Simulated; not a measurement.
# Tb2Ge2S8K2, r2SCAN: a self-consistent calculation at fixed positions

Program: an electronic-structure code (development build), plane waves with its own PAW datasets. The cell is strained, with displaced atoms. It was generated, and needn't be a real material.

## Input

Lengths are in Å, energies in eV and positions fractional. Keys for the starting density, mixing and convergence are left out.

```yaml
crystal:
  lattice:
    - [6.503298, 0.277243, 0.012839]
    - [0.284698, 6.795038, 0.097104]
    - [-2.660532, 0.005732, 8.162578]
  atoms:
    - { symbol: Tb, position: [0.24027, 0.160227, 0.558635] }
    - { symbol: Tb, position: [0.761631, 0.632352, 0.433304] }
    - { symbol: Ge, position: [0.220069, 0.582673, 0.322562] }
    - { symbol: Ge, position: [0.801524, 0.089461, 0.673305] }
    - { symbol: S, position: [0.003298, 0.885043, 0.297959] }
    - { symbol: S, position: [0.958414, 0.364316, 0.71311] }
    - { symbol: S, position: [0.018345, 0.854117, 0.723311] }
    - { symbol: S, position: [0.955025, 0.368088, 0.264507] }
    - { symbol: S, position: [0.58712, 0.105605, 0.834688] }
    - { symbol: S, position: [0.417513, 0.598086, 0.162702] }
    - { symbol: S, position: [0.571974, 0.037441, 0.437619] }
    - { symbol: S, position: [0.427267, 0.52616, 0.573008] }
    - { symbol: K, position: [0.258892, 0.138068, 0.069337] }
    - { symbol: K, position: [0.739975, 0.601536, 0.938188] }
kpoints:
  mp_grid: { grid: [3, 3, 3], shift: [0.0, 0.0, 0.5] }
magnetization:
  spin_polarized: false
scf:
  occupations: { method: fermi_dirac }
  lower_state_search: standard
hamiltonian:
  pseudopotentials: { kind: paw }
  xc: r2scan
basis:
  ecutwfc: 500
```

## Result

- Free energy: -38858.7166 eV per cell, -2775.6226 eV per atom (its zero depends on the PAW datasets)
- Energy extrapolated to zero smearing: -38858.6952 eV per cell
- Valence electrons: 132
- k-points at the start of the run: 14
- Spin: not polarised

Electrons near each atom are the smooth valence density's integral over a sphere (radii in Å: Tb 1.40, Ge 1.40, S 1.32, K 1.40). The spheres may overlap, only waves up to 11 Å⁻¹ are summed, and the values aren't ionic charges.

| Atom | Electrons |
|---|---|
| Tb 1 | 16.66 |
| Tb 2 | 16.67 |
| Ge 3 | 13.38 |
| Ge 4 | 13.81 |
| S 5 | 5.29 |
| S 6 | 5.45 |
| S 7 | 5.57 |
| S 8 | 5.38 |
| S 9 | 5.38 |
| S 10 | 5.42 |
| S 11 | 5.47 |
| S 12 | 5.43 |
| K 13 | 7.81 |
| K 14 | 7.84 |

Long-wave Fourier components of the smooth valence density, as its integral over the cell times exp(-iG·r), in electrons:

| h k l | d, Å | Re | Im |
|---|---|---|---|
| 0 0 1 | 8.165 | -37.5 | -0.86 |
| 0 1 0 | 6.775 | -3.78 | -4.23 |
| 1 0 0 | 6.169 | 9.53 | 1.71 |
| 1 0 -1 | 5.871 | 11.0 | -0.94 |
| 0 1 1 | 5.289 | 19.8 | 24.7 |
| 0 1 -1 | 5.142 | -19.9 | -22.7 |
| 1 1 0 | 4.778 | -14.0 | -3.38 |
| 1 1 -1 | 4.585 | 8.46 | -6.29 |
| 1 -1 0 | 4.371 | 16.6 | -2.65 |
| 1 0 1 | 4.322 | -20.3 | 1.08 |
| 1 -1 -1 | 4.302 | -8.51 | -3.67 |
| 0 0 2 | 4.083 | 2.25 | -0.22 |
| 1 0 -2 | 4.024 | -0.20 | -0.54 |
| 1 1 1 | 3.779 | 6.76 | 1.39 |

This state isn't known to be the ground state.
